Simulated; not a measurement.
# Pt3S4Cs2, a composed functional: a self-consistent calculation at fixed positions

Program: an electronic-structure code (development build), plane waves with its own PAW datasets. The cell is a slab in vacuum. It was generated, and needn't be a real material.

## Input

Lengths are in Å, energies in eV and positions fractional. Keys for the starting density, mixing and convergence are left out.

```yaml
crystal:
  lattice:
    - [6.454964, 0.0, 0.0]
    - [1.401281, -7.451687, 0.0]
    - [0.0, 0.0, 20.92344256]
  atoms:
    - { symbol: Pt, position: [0.385155, 0.220086, 0.58175451] }
    - { symbol: S, position: [0.070245, 0.457596, 0.5937571] }
    - { symbol: S, position: [0.692513, 0.979983, 0.56674869] }
    - { symbol: S, position: [0.722118, 0.806849, 0.4062429] }
    - { symbol: S, position: [0.588224, 0.379009, 0.51632366] }
    - { symbol: Pt, position: [0.658576, 0.087467, 0.45527363] }
    - { symbol: Pt, position: [0.876497, 0.216007, 0.5838556] }
    - { symbol: Cs, position: [0.235567, 0.813972, 0.49740801] }
    - { symbol: Cs, position: [0.090761, 0.348713, 0.4200356] }
kpoints:
  mp_grid: { grid: [3, 3, 1], shift: [0.0, 0.0, 0.0] }
magnetization:
  spin_polarized: false
scf:
  occupations: { method: fermi_dirac }
  lower_state_search: "off"
hamiltonian:
  pseudopotentials: { kind: paw }
  xc: { exchange: r2scan, correlation: pbesol }
efield:
  axis: 3
  dipole_correction: true
basis:
  ecutwfc: 500
```

## Result

- Free energy: -52679.1693 eV per cell, -5853.2410 eV per atom (its zero depends on the PAW datasets)
- Energy extrapolated to zero smearing: -52679.0937 eV per cell
- Valence electrons: 96
- k-points at the start of the run: 5
- Spin: not polarised

Electrons near each atom are the smooth valence density's integral over a sphere (radii in Å: Pt 1.40, S 1.32, Cs 1.40). The spheres may overlap, only waves up to 11 Å⁻¹ are summed, and the values aren't ionic charges.

| Atom | Electrons |
|---|---|
| Pt 1 | 16.85 |
| S 2 | 5.24 |
| S 3 | 5.34 |
| S 4 | 5.22 |
| S 5 | 5.28 |
| Pt 6 | 16.88 |
| Pt 7 | 16.87 |
| Cs 8 | 6.69 |
| Cs 9 | 6.68 |

Long-wave Fourier components of the smooth valence density, as its integral over the cell times exp(-iG·r), in electrons:

| h k l | d, Å | Re | Im |
|---|---|---|---|
| 0 0 1 | 20.923 | -85.5 | 11.5 |
| 0 0 2 | 10.462 | 57.9 | -18.8 |
| 0 1 0 | 7.452 | 17.4 | -39.2 |
| 0 1 1 | 7.020 | -1.87 | 33.2 |
| 0 1 -1 | 7.020 | -31.1 | 35.3 |
| 0 0 3 | 6.974 | -23.2 | 19.3 |
| 1 0 0 | 6.344 | -5.36 | 14.1 |
| 1 0 1 | 6.071 | 9.44 | -11.3 |
| 1 0 -1 | 6.071 | 2.77 | -14.3 |
| 0 1 2 | 6.069 | -10.2 | -19.0 |
| 0 1 -2 | 6.069 | 37.5 | -23.0 |
| 1 0 2 | 5.424 | -13.6 | 6.87 |
| 1 0 -2 | 5.424 | -2.06 | 11.8 |
| 1 1 0 | 5.342 | -6.61 | 18.8 |

This state isn't known to be the ground state.
